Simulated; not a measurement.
# MnSnIr, a composed functional: a self-consistent calculation at fixed positions

Program: an electronic-structure code (development build), plane waves with its own PAW datasets. The cell matches entry 1522487 of the Crystallography Open Database, at 1.024 times its volume per atom.

## Input

Lengths are in Å, energies in eV and positions fractional. Keys for the starting density, mixing and convergence are left out.

```yaml
crystal:
  lattice:
    - [0.0, 3.115134, 3.115134]
    - [3.115134, 0.0, 3.115134]
    - [3.115134, 3.115134, 0.0]
  atoms:
    - { symbol: Mn, position: [0.0, 0.0, 0.0] }
    - { symbol: Sn, position: [0.25, 0.25, 0.25] }
    - { symbol: Ir, position: [0.5, 0.5, 0.5] }
kpoints:
  mp_grid: { grid: [3, 3, 3], shift: [0, 0, 0] }
magnetization:
  spin_polarized: false
scf:
  occupations: { method: fermi_dirac }
hamiltonian:
  pseudopotentials: { kind: paw }
  xc:
    exchange: pbe
    correlation: pbe
    exx: { coeff: 0.498, omega: 0.199 }
basis:
  ecutwfc: 420
```

## Result

The hybrid ran on the mesh above. Its free energy and density were then corrected to a 5×5×5 mesh, by adding the change that a PBE run showed between the two meshes.

- Free energy: -21863.8680 eV per cell, -7287.9560 eV per atom (its zero depends on the PAW datasets)
- Valence electrons: 46
- k-points at the start of the run: 4
- Spin: not polarised

Electrons near each atom are the smooth valence density's integral over a sphere (radii in Å: Mn 1.40, Sn 1.40, Ir 1.40). The spheres may overlap, only waves up to 11 Å⁻¹ are summed, and the values aren't ionic charges.

| Atom | Electrons |
|---|---|
| Mn 1 | 14.21 |
| Sn 2 | 12.48 |
| Ir 3 | 15.97 |

Long-wave Fourier components of the smooth valence density, as its integral over the cell times exp(-iG·r), in electrons:

| h k l | d, Å | Re | Im |
|---|---|---|---|
| 0 0 1 | 3.597 | -0.21 | -9.29 |
| 0 1 0 | 3.597 | -0.21 | -9.29 |
| 1 0 0 | 3.597 | -0.21 | -9.29 |
| 1 1 1 | 3.597 | -0.21 | 9.29 |
| 0 1 1 | 3.115 | 12.6 | 0.00 |
| 1 0 1 | 3.115 | 12.6 | 0.00 |
| 1 1 0 | 3.115 | 12.6 | 0.00 |
| 0 1 -1 | 2.203 | 21.0 | 0.00 |
| 1 0 -1 | 2.203 | 21.0 | 0.00 |
| 1 1 2 | 2.203 | 21.0 | 0.00 |
| 1 -1 0 | 2.203 | 21.0 | 0.00 |
| 1 2 1 | 2.203 | 21.0 | 0.00 |
| 2 1 1 | 2.203 | 21.0 | 0.00 |
| 0 1 2 | 1.879 | 2.07 | 4.71 |

A later search on this cell and these settings reached a state 236 meV per atom lower, so the state above isn't the ground state.
